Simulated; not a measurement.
# NaGaHGe, a composed functional: a self-consistent calculation at fixed positions

Program: an electronic-structure code (development build), plane waves with its own PAW datasets. The cell is a known structure type with other elements put in, then strained and with its atoms displaced. It was generated, and needn't be a real material.

## Input

Lengths are in Å, energies in eV and positions fractional. Keys for the starting density, mixing and convergence are left out.

```yaml
crystal:
  lattice:
    - [2.038393, 3.507671, 0.015674]
    - [-1.97129, 3.468929, 0.049674]
    - [-0.040612, 0.045065, 4.710613]
  atoms:
    - { symbol: Na, position: [0.995016, 0.986772, 0.993723] }
    - { symbol: Ga, position: [0.661011, 0.657847, 0.555018] }
    - { symbol: H, position: [0.668286, 0.69138, 0.899147] }
    - { symbol: Ge, position: [0.324505, 0.324433, 0.438067] }
kpoints:
  mp_grid: { grid: [5, 5, 4], shift: [0.5, 0.5, 0.0] }
magnetization:
  spin_polarized: false
scf:
  occupations: { method: fermi_dirac }
  lower_state_search: "off"
hamiltonian:
  pseudopotentials: { kind: paw }
  xc: { exchange: r2scan, correlation: pbe }
basis:
  ecutwfc: 500
```

## Result

- Free energy: -9596.6635 eV per cell, -2399.1659 eV per atom (its zero depends on the PAW datasets)
- Energy extrapolated to zero smearing: -9596.6357 eV per cell
- Valence electrons: 37
- k-points at the start of the run: 51
- Spin: not polarised

Electrons near each atom are the smooth valence density's integral over a sphere (radii in Å: Na 1.40, Ga 1.40, H 0.66, Ge 1.40). The spheres may overlap, only waves up to 11 Å⁻¹ are summed, and the values aren't ionic charges.

| Atom | Electrons |
|---|---|
| Na 1 | 8.28 |
| Ga 2 | 12.40 |
| H 3 | 0.67 |
| Ge 4 | 13.09 |

Long-wave Fourier components of the smooth valence density, as its integral over the cell times exp(-iG·r), in electrons:

| h k l | d, Å | Re | Im |
|---|---|---|---|
| 0 0 1 | 4.710 | -12.9 | 0.04 |
| 1 0 0 | 3.505 | -3.36 | -0.17 |
| 1 1 0 | 3.487 | -3.88 | -0.24 |
| 0 1 0 | 3.447 | -3.39 | 0.14 |
| 1 1 1 | 2.829 | 20.5 | 1.72 |
| 1 0 -1 | 2.819 | 20.5 | 1.32 |
| 0 1 1 | 2.814 | 8.60 | 1.91 |
| 1 0 1 | 2.804 | 8.41 | 1.45 |
| 1 1 -1 | 2.777 | 8.75 | 0.03 |
| 0 1 -1 | 2.749 | 20.4 | 1.74 |
| 0 0 2 | 2.355 | 18.1 | 1.91 |
| 2 1 0 | 2.028 | 19.9 | 2.79 |
| 1 -1 0 | 2.004 | 19.9 | -0.35 |
| 1 2 0 | 1.994 | 19.5 | 3.10 |

This state isn't known to be the ground state.
